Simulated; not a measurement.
# F6Rb2Co, PBE: a self-consistent calculation at fixed positions

Program: an electronic-structure code (development build), plane waves with its own PAW datasets. The cell is disordered. It was generated, and needn't be a real material.

## Input

Lengths are in Å, energies in eV and positions fractional. Keys for the starting density, mixing and convergence are left out.

```yaml
crystal:
  lattice:
    - [5.36818, -0.519325, -0.870924]
    - [0.30001, 5.066938, -0.31938]
    - [0.404151, 0.713309, 5.603364]
  atoms:
    - { symbol: F, position: [0.06236, 0.461339, 0.94137] }
    - { symbol: F, position: [0.846375, 0.6763, 0.228444] }
    - { symbol: F, position: [0.917544, 0.114715, 0.638801] }
    - { symbol: F, position: [0.76285, 0.876307, 0.832583] }
    - { symbol: F, position: [0.958269, 0.810739, 0.520938] }
    - { symbol: F, position: [0.260237, 0.396157, 0.299794] }
    - { symbol: Rb, position: [0.443144, 0.892315, 0.415459] }
    - { symbol: Rb, position: [0.558808, 0.373091, 0.909992] }
    - { symbol: Co, position: [0.162296, 0.876822, 0.889713] }
kpoints:
  mp_grid: { grid: [4, 4, 3], shift: [0.0, 0.0, 0.5] }
magnetization:
  spin_polarized: false
scf:
  occupations: { method: fermi_dirac }
  lower_state_search: "off"
hamiltonian:
  pseudopotentials: { kind: paw }
  xc: pbe
basis:
  ecutwfc: 420
```

## Result

- Free energy: -16500.9894 eV per cell, -1833.4433 eV per atom (its zero depends on the PAW datasets)
- Energy extrapolated to zero smearing: -16500.7276 eV per cell
- Valence electrons: 77
- k-points at the start of the run: 26
- Spin: not polarised

Electrons near each atom are the smooth valence density's integral over a sphere (radii in Å: F 0.96, Rb 1.40, Co 1.39). The spheres may overlap, only waves up to 11 Å⁻¹ are summed, and the values aren't ionic charges.

| Atom | Electrons |
|---|---|
| F 1 | 6.56 |
| F 2 | 6.50 |
| F 3 | 6.56 |
| F 4 | 6.62 |
| F 5 | 6.51 |
| F 6 | 6.58 |
| Rb 7 | 7.48 |
| Rb 8 | 7.48 |
| Co 9 | 15.83 |

Long-wave Fourier components of the smooth valence density, as its integral over the cell times exp(-iG·r), in electrons:

| h k l | d, Å | Re | Im |
|---|---|---|---|
| 0 0 1 | 5.623 | 9.07 | 10.9 |
| 1 0 0 | 5.435 | 17.2 | -5.03 |
| 0 1 0 | 5.073 | 8.39 | 16.2 |
| 1 0 -1 | 4.115 | 5.12 | -14.5 |
| 0 1 1 | 3.895 | -8.06 | 15.7 |
| 1 -1 0 | 3.746 | 6.11 | -8.69 |
| 1 0 1 | 3.729 | 0.34 | 2.87 |
| 1 1 0 | 3.672 | 2.57 | 10.4 |
| 0 1 -1 | 3.650 | -4.76 | -13.6 |
| 1 -1 -1 | 3.299 | -6.64 | -9.49 |
| 1 1 -1 | 3.102 | 3.48 | -19.1 |
| 1 1 1 | 3.048 | 4.33 | 17.7 |
| 1 -1 1 | 2.963 | -2.26 | -11.1 |
| 0 0 2 | 2.811 | 1.60 | 22.1 |

This state isn't known to be the ground state.
